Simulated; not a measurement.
# O2Eu2Cl2, HSE06: a self-consistent calculation at fixed positions

Program: an electronic-structure code (development build), plane waves with its own PAW datasets. The cell is strained, with displaced atoms. It was generated, and needn't be a real material. It carries a charge of -2 e.

## Input

Lengths are in Å, energies in eV and positions fractional. Keys for the starting density, mixing and convergence are left out.

```yaml
crystal:
  lattice:
    - [4.021771, 0.041157, -0.015088]
    - [0.041157, 3.928164, -0.010033]
    - [-0.025479, -0.016942, 6.954646]
  atoms:
    - { symbol: O, position: [0.114084, 0.943078, 0.043018] }
    - { symbol: O, position: [0.478907, 0.483982, 0.993046] }
    - { symbol: Eu, position: [0.061819, 0.492675, 0.184737], spin: 7.0 }
    - { symbol: Eu, position: [0.462231, 0.981985, 0.823054], spin: 7.0 }
    - { symbol: Cl, position: [0.985515, 0.448424, 0.607782] }
    - { symbol: Cl, position: [0.499548, 0.008902, 0.381693] }
kpoints:
  mp_grid: { grid: [3, 3, 2], shift: [0, 0, 0] }
magnetization:
  spin_polarized: true
scf:
  occupations: { method: fermi_dirac, width: 0.0312 }
hamiltonian:
  pseudopotentials: { kind: paw }
  xc: hse06
total_charge: -2
basis:
  ecutwfc: 420
```

## Result

The hybrid ran on the mesh above. Its free energy and density were then corrected to a 5×5×3 mesh, by adding the change that a PBE run showed between the two meshes.

- Free energy: -20820.3210 eV per cell, -3470.0535 eV per atom (its zero depends on the PAW datasets)
- Valence electrons: 62
- k-points at the start of the run: 10
- Spin: collinear
- Total spin moment of the cell: about 14.0 μB

Electrons near each atom are the smooth valence density's integral over a sphere (radii in Å: O 0.95, Eu 1.40, Cl 1.28). The spheres may overlap, only waves up to 11 Å⁻¹ are summed, and the values aren't ionic charges. The spin moments are the program's own, from other spheres that don't overlap.

| Atom | Electrons | Spin moment, μB |
|---|---|---|
| O 1 | 5.90 | -0.05 |
| O 2 | 5.83 | -0.05 |
| Eu 3 | 15.42 | 6.45 |
| Eu 4 | 15.31 | 6.51 |
| Cl 5 | 6.40 | 0.00 |
| Cl 6 | 6.41 | 0.00 |

Long-wave Fourier components of the smooth valence density, as the integral over the cell of the density times exp(-iG·r), in electrons:

| h k l | d, Å | Re | Im |
|---|---|---|---|
| 0 0 1 | 6.954 | 14.7 | -1.98 |
| 1 0 0 | 4.021 | -1.86 | -11.2 |
| 0 1 0 | 3.928 | -0.14 | 0.28 |
| 1 0 -1 | 3.492 | 0.47 | 7.94 |
| 0 0 2 | 3.477 | -3.76 | -1.37 |
| 1 0 1 | 3.470 | -4.78 | -21.8 |
| 0 1 -1 | 3.427 | 0.41 | -10.3 |
| 0 1 1 | 3.413 | -0.45 | 15.7 |
| 1 1 0 | 2.839 | -15.5 | -1.79 |
| 1 -1 0 | 2.781 | -17.3 | -0.43 |
| 1 0 -2 | 2.640 | 0.45 | 21.0 |
| 1 1 -1 | 2.637 | -0.39 | 0.57 |
| 1 0 2 | 2.621 | -3.27 | -19.5 |
| 1 1 1 | 2.621 | 10.9 | -0.21 |

This state isn't known to be the ground state. The atoms' spin moments are those before the correction to the finer mesh.
